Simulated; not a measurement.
# NAlH4, a composed functional: a self-consistent calculation at fixed positions

Program: an electronic-structure code (development build), plane waves with its own PAW datasets. The system is an isolated atom, molecule or cluster in a periodic box.

## Input

Lengths are in Å, energies in eV and positions fractional. Keys for the starting density, mixing and convergence are left out.

```yaml
crystal:
  lattice:
    - [12.18871, 0.0, 0.0]
    - [0.0, 11.625086, 0.0]
    - [0.0, 0.0, 11.601141]
  atoms:
    - { symbol: "N", position: [0.55206696, 0.402465698, 0.512651119] }
    - { symbol: Al, position: [0.460519171, 0.528820167, 0.491046932] }
    - { symbol: H, position: [0.562229945, 0.388612959, 0.610584932] }
    - { symbol: H, position: [0.629357057, 0.423046772, 0.490527962] }
    - { symbol: H, position: [0.487602613, 0.611387041, 0.389415068] }
    - { symbol: H, position: [0.370642943, 0.567074841, 0.583650194] }
kpoints:
  mp_grid: { grid: [1, 1, 1], shift: [0.0, 0.0, 0.0] }
magnetization:
  spin_polarized: false
scf:
  occupations: { method: fermi_dirac }
  lower_state_search: "off"
hamiltonian:
  pseudopotentials: { kind: paw }
  xc: { exchange: r2scan, correlation: pbesol }
basis:
  ecutwfc: 500
```

## Result

- Free energy: -993.0074 eV per cell, -165.5012 eV per atom (its zero depends on the PAW datasets)
- Energy extrapolated to zero smearing: -993.0074 eV per cell
- Valence electrons: 12
- k-points at the start of the run: 1
- Spin: not polarised

Electrons near each atom are the smooth valence density's integral over a sphere (radii in Å: N 1.02, Al 1.40, H 0.66). The spheres may overlap, only waves up to 11 Å⁻¹ are summed, and the values aren't ionic charges.

| Atom | Electrons |
|---|---|
| N 1 | 5.21 |
| Al 2 | 2.54 |
| H 3 | 0.76 |
| H 4 | 0.99 |
| H 5 | 0.71 |
| H 6 | 0.69 |

Long-wave Fourier components of the smooth valence density, as its integral over the cell times exp(-iG·r), in electrons:

| h k l | d, Å | Re | Im |
|---|---|---|---|
| 1 0 0 | 12.189 | -10.5 | 1.16 |
| 0 1 0 | 11.625 | -9.76 | -2.36 |
| 0 0 1 | 11.601 | -10.8 | 0.62 |
| 1 1 0 | 8.412 | 10.5 | 1.36 |
| 1 -1 0 | 8.412 | 6.59 | -3.00 |
| 1 0 1 | 8.403 | 9.58 | -1.59 |
| 1 0 -1 | 8.403 | 9.42 | -0.84 |
| 0 1 1 | 8.212 | 9.64 | 1.87 |
| 0 1 -1 | 8.212 | 8.03 | 3.00 |
| 1 1 1 | 6.810 | -10.4 | -0.71 |
| 1 1 -1 | 6.810 | -8.55 | -2.00 |
| 1 -1 1 | 6.810 | -5.24 | 3.19 |
| 1 -1 -1 | 6.810 | -6.65 | 3.07 |
| 2 0 0 | 6.094 | 6.95 | -2.29 |

This state isn't known to be the ground state.
